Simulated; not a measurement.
# CrF6K2Na, PBE: a self-consistent calculation at fixed positions

Program: an electronic-structure code (development build), plane waves with its own PAW datasets. The cell is disordered. It was generated, and needn't be a real material.

## Input

Lengths are in Å, energies in eV and positions fractional. Keys for the starting density, mixing and convergence are left out.

```yaml
crystal:
  lattice:
    - [5.823118, 0.562818, 0.075231]
    - [-0.115409, 4.819207, -0.441374]
    - [0.08319, -0.7815, 5.204786]
  atoms:
    - { symbol: Cr, position: [0.658733, 0.836248, 0.459789] }
    - { symbol: F, position: [0.688513, 0.094828, 0.844232] }
    - { symbol: F, position: [0.253124, 0.476518, 0.239163] }
    - { symbol: F, position: [0.067, 0.062967, 0.002492] }
    - { symbol: F, position: [0.453517, 0.222068, 0.235092] }
    - { symbol: F, position: [0.424645, 0.345084, 0.977035] }
    - { symbol: F, position: [0.543046, 0.340355, 0.695642] }
    - { symbol: K, position: [0.921437, 0.55044, 0.954044] }
    - { symbol: K, position: [0.148619, 0.013664, 0.459976] }
    - { symbol: Na, position: [0.410887, 0.796041, 0.907736] }
kpoints:
  mp_grid: { grid: [3, 4, 4], shift: [0.5, 0.0, 0.0] }
magnetization:
  spin_polarized: false
scf:
  occupations: { method: fermi_dirac }
  lower_state_search: "off"
hamiltonian:
  pseudopotentials: { kind: paw }
  xc: pbe
basis:
  ecutwfc: 420
```

## Result

- Free energy: -12774.4978 eV per cell, -1277.4498 eV per atom (its zero depends on the PAW datasets)
- Energy extrapolated to zero smearing: -12774.2447 eV per cell
- Valence electrons: 83
- k-points at the start of the run: 26
- Spin: not polarised

Electrons near each atom are the smooth valence density's integral over a sphere (radii in Å: Cr 1.40, F 0.96, K 1.40, Na 1.40). The spheres may overlap, only waves up to 11 Å⁻¹ are summed, and the values aren't ionic charges.

| Atom | Electrons |
|---|---|
| Cr 1 | 12.79 |
| F 2 | 6.71 |
| F 3 | 6.73 |
| F 4 | 6.70 |
| F 5 | 6.72 |
| F 6 | 6.73 |
| F 7 | 6.69 |
| K 8 | 7.91 |
| K 9 | 7.93 |
| Na 10 | 8.46 |

Long-wave Fourier components of the smooth valence density, as its integral over the cell times exp(-iG·r), in electrons:

| h k l | d, Å | Re | Im |
|---|---|---|---|
| 1 0 0 | 5.833 | -17.4 | -2.79 |
| 0 0 1 | 5.109 | 10.4 | 0.94 |
| 0 1 0 | 4.688 | 7.82 | -5.09 |
| 0 1 -1 | 3.960 | -8.39 | -10.9 |
| 1 0 1 | 3.906 | -8.60 | -11.3 |
| 1 1 0 | 3.798 | -4.22 | 9.24 |
| 1 0 -1 | 3.784 | 14.1 | -3.72 |
| 1 -1 0 | 3.525 | 8.46 | 0.21 |
| 1 1 -1 | 3.338 | 2.40 | -7.36 |
| 1 -1 1 | 3.217 | -5.39 | -12.7 |
| 0 1 1 | 3.103 | -8.09 | -5.85 |
| 2 0 0 | 2.917 | 6.92 | -6.16 |
| 1 1 1 | 2.823 | 10.9 | 10.7 |
| 1 -1 -1 | 2.663 | -9.07 | 4.57 |

This state isn't known to be the ground state.
